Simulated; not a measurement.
# B4Pd4Ir4, r2SCAN with spin-orbit coupling: a self-consistent calculation at fixed positions

Program: an electronic-structure code (development build), plane waves with its own PAW datasets. The cell matches entry 1511191 of the Crystallography Open Database, at 0.996 times its volume per atom.

## Input

Lengths are in Å, energies in eV and positions fractional. Keys for the starting density, mixing and convergence are left out.

```yaml
crystal:
  lattice:
    - [0.0, 4.37977, 3.306175]
    - [0.0, -4.37977, 3.306175]
    - [5.058882, 0.0, -3.306175]
  atoms:
    - { symbol: B, position: [0.698, 0.314, 0.966] }
    - { symbol: B, position: [0.348, 0.732, 0.034] }
    - { symbol: B, position: [0.482, 0.598, 0.534] }
    - { symbol: B, position: [0.064, 0.948, 0.466] }
    - { symbol: Pd, position: [0.8667, 0.53984, 0.73014] }
    - { symbol: Pd, position: [0.8097, 0.13656, 0.26986] }
    - { symbol: Pd, position: [0.88656, 0.0597, 0.76986] }
    - { symbol: Pd, position: [0.28984, 0.1167, 0.23014] }
    - { symbol: Ir, position: [0.64864, 0.6168, 0.26544] }
    - { symbol: Ir, position: [0.35136, 0.3832, 0.73456] }
    - { symbol: Ir, position: [0.1332, 0.60136, 0.23456] }
    - { symbol: Ir, position: [0.3668, 0.89864, 0.76544] }
kpoints:
  mp_grid: { grid: [4, 4, 4], shift: [0.5, 0.5, 0.5] }
magnetization:
  noncollinear: true
  spin_orbit: true
scf:
  occupations: { method: fermi_dirac }
hamiltonian:
  pseudopotentials: { kind: paw_fr }
  xc: r2scan
basis:
  ecutwfc: 500
```

## Result

- Free energy: -76239.3172 eV per cell, -6353.2764 eV per atom (its zero depends on the PAW datasets)
- Energy extrapolated to zero smearing: -76239.2271 eV per cell
- Valence electrons: 152
- k-points at the start of the run: 15
- Spin: spinor wavefunctions, with every site's spin moment under 0.01 μB

Electrons near each atom are the smooth valence density's integral over a sphere (radii in Å: B 1.15, Pd 1.40, Ir 1.40). The spheres may overlap, only waves up to 11 Å⁻¹ are summed, and the values aren't ionic charges.

| Atom | Electrons |
|---|---|
| B 1 | 3.28 |
| B 2 | 3.28 |
| B 3 | 3.28 |
| B 4 | 3.28 |
| Pd 5 | 17.51 |
| Pd 6 | 17.51 |
| Pd 7 | 17.51 |
| Pd 8 | 17.51 |
| Ir 9 | 16.42 |
| Ir 10 | 16.42 |
| Ir 11 | 16.42 |
| Ir 12 | 16.42 |

Long-wave Fourier components of the smooth valence density, as its integral over the cell times exp(-iG·r), in electrons:

| h k l | d, Å | Re | Im |
|---|---|---|---|
| 0 1 0 | 4.679 | -0.52 | -4.89 |
| 0 1 -1 | 4.679 | 4.89 | -0.52 |
| 1 0 0 | 4.679 | 4.89 | -0.52 |
| 1 0 -1 | 4.679 | -0.52 | -4.89 |
| 1 -1 1 | 3.311 | -5.72 | 0.00 |
| 1 -1 -1 | 3.311 | -5.72 | 0.00 |
| 0 1 1 | 2.842 | 1.89 | -2.00 |
| 0 1 -2 | 2.842 | -2.00 | -1.89 |
| 1 0 1 | 2.842 | -2.00 | -1.89 |
| 1 0 -2 | 2.842 | 1.89 | -2.00 |
| 1 1 0 | 2.768 | 3.33 | -6.09 |
| 1 1 -2 | 2.768 | 3.33 | -6.09 |
| 0 2 -1 | 2.639 | 39.4 | -16.4 |
| 2 0 -1 | 2.639 | 39.4 | -16.4 |

This state isn't known to be the ground state.
